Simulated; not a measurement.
# Th4Te2N4, PBE: a self-consistent calculation at fixed positions

Program: an electronic-structure code (development build), plane waves with its own PAW datasets. The cell is strained, with displaced atoms. It was generated, and needn't be a real material.

## Input

Lengths are in Å, energies in eV and positions fractional. Keys for the starting density, mixing and convergence are left out.

```yaml
crystal:
  lattice:
    - [-2.004311, 2.068632, 6.379764]
    - [4.031109, 0.028256, -0.001815]
    - [0.056512, 8.123669, 0.065234]
  atoms:
    - { symbol: Th, position: [0.703882, 0.339356, 0.336057] }
    - { symbol: Th, position: [0.687506, 0.363756, 0.836017] }
    - { symbol: Th, position: [0.297384, 0.670252, 0.180163] }
    - { symbol: Th, position: [0.306755, 0.662119, 0.673113] }
    - { symbol: Te, position: [0.987422, 0.976244, 0.995792] }
    - { symbol: Te, position: [0.996787, 0.014009, 0.503713] }
    - { symbol: "N", position: [0.501964, 0.772374, 0.873644] }
    - { symbol: "N", position: [0.495226, 0.747137, 0.365243] }
    - { symbol: "N", position: [0.503168, 0.275747, 0.629294] }
    - { symbol: "N", position: [0.481066, 0.24831, 0.120087] }
kpoints:
  mp_grid: { grid: [3, 5, 3], shift: [0.5, 0.5, 0.0] }
magnetization:
  spin_polarized: false
scf:
  occupations: { method: fermi_dirac }
  lower_state_search: "off"
hamiltonian:
  pseudopotentials: { kind: paw }
  xc: pbe
basis:
  ecutwfc: 420
```

## Result

- Free energy: -68447.4062 eV per cell, -6844.7406 eV per atom (its zero depends on the PAW datasets)
- Energy extrapolated to zero smearing: -68447.4058 eV per cell
- Valence electrons: 100
- k-points at the start of the run: 23
- Spin: not polarised

Electrons near each atom are the smooth valence density's integral over a sphere (radii in Å: Th 1.40, Te 1.40, N 1.02). The spheres may overlap, only waves up to 11 Å⁻¹ are summed, and the values aren't ionic charges.

| Atom | Electrons |
|---|---|
| Th 1 | 8.62 |
| Th 2 | 8.76 |
| Th 3 | 8.74 |
| Th 4 | 8.67 |
| Te 5 | 14.25 |
| Te 6 | 14.26 |
| N 7 | 4.95 |
| N 8 | 4.93 |
| N 9 | 4.96 |
| N 10 | 4.95 |

Long-wave Fourier components of the smooth valence density, as its integral over the cell times exp(-iG·r), in electrons:

| h k l | d, Å | Re | Im |
|---|---|---|---|
| 0 0 1 | 7.702 | 0.04 | 0.57 |
| 1 0 0 | 6.362 | -2.97 | 0.73 |
| 1 0 1 | 5.915 | -1.26 | 0.11 |
| 1 0 -1 | 4.282 | 0.25 | 0.78 |
| 1 0 2 | 3.887 | 8.57 | 2.27 |
| 0 0 2 | 3.851 | 9.82 | 1.08 |
| 1 -1 0 | 3.844 | 9.17 | -0.37 |
| 0 1 0 | 3.841 | 9.85 | 1.45 |
| 0 1 1 | 3.598 | 0.79 | 2.39 |
| 1 -1 1 | 3.559 | 0.85 | -0.99 |
| 2 0 1 | 3.338 | 1.64 | 2.54 |
| 1 -1 -1 | 3.330 | -0.56 | -4.10 |
| 0 1 -1 | 3.297 | 0.57 | 2.67 |
| 2 0 0 | 3.181 | 20.8 | 2.67 |

This state isn't known to be the ground state.
